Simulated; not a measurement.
# Sr2H2I2, RPBE: a self-consistent calculation at fixed positions

Program: an electronic-structure code (development build), plane waves with its own PAW datasets. The cell is disordered. It was generated, and needn't be a real material.

## Input

Lengths are in Å, energies in eV and positions fractional. Keys for the starting density, mixing and convergence are left out.

```yaml
crystal:
  lattice:
    - [4.46072, -0.23955, -0.353697]
    - [-0.482263, 6.168427, -0.249147]
    - [-0.040971, 0.265545, 6.037281]
  atoms:
    - { symbol: Sr, position: [0.422313, 0.240185, 0.278543] }
    - { symbol: Sr, position: [0.863171, 0.096702, 0.793379] }
    - { symbol: H, position: [0.254387, 0.808432, 0.266934] }
    - { symbol: H, position: [0.298123, 0.445711, 0.893848] }
    - { symbol: I, position: [0.903928, 0.602627, 0.02511] }
    - { symbol: I, position: [0.057835, 0.594152, 0.547958] }
kpoints:
  mp_grid: { grid: [4, 3, 3], shift: [0.5, 0.5, 0.0] }
magnetization:
  spin_polarized: false
scf:
  occupations: { method: fermi_dirac, width: 0.0337 }
  lower_state_search: "off"
hamiltonian:
  pseudopotentials: { kind: paw }
  xc: rpbe
basis:
  ecutwfc: 420
```

## Result

- Free energy: -22176.5748 eV per cell, -3696.0958 eV per atom (its zero depends on the PAW datasets)
- Energy extrapolated to zero smearing: -22176.5674 eV per cell
- Valence electrons: 56
- k-points at the start of the run: 18
- Spin: not polarised

Electrons near each atom are the smooth valence density's integral over a sphere (radii in Å: Sr 1.40, H 0.66, I 1.40). The spheres may overlap, only waves up to 11 Å⁻¹ are summed, and the values aren't ionic charges.

| Atom | Electrons |
|---|---|
| Sr 1 | 8.00 |
| Sr 2 | 8.01 |
| H 3 | 0.57 |
| H 4 | 0.57 |
| I 5 | 15.14 |
| I 6 | 15.11 |

Long-wave Fourier components of the smooth valence density, as its integral over the cell times exp(-iG·r), in electrons:

| h k l | d, Å | Re | Im |
|---|---|---|---|
| 0 1 0 | 6.141 | -17.8 | 5.38 |
| 0 0 1 | 6.020 | 1.89 | 1.47 |
| 1 0 0 | 4.427 | 21.1 | 2.88 |
| 0 1 -1 | 4.314 | 3.25 | -1.61 |
| 0 1 1 | 4.284 | -1.88 | 2.71 |
| 1 -1 0 | 3.831 | -12.8 | -13.4 |
| 1 0 -1 | 3.727 | 5.48 | 1.57 |
| 1 0 1 | 3.425 | -3.78 | 20.6 |
| 1 1 0 | 3.392 | -14.6 | 15.6 |
| 1 -1 -1 | 3.342 | 18.2 | -2.10 |
| 1 -1 1 | 3.132 | -3.66 | -8.01 |
| 0 2 0 | 3.071 | 3.66 | -23.3 |
| 1 1 -1 | 3.050 | -2.48 | -13.3 |
| 0 0 2 | 3.010 | 9.20 | -3.95 |

This state isn't known to be the ground state.
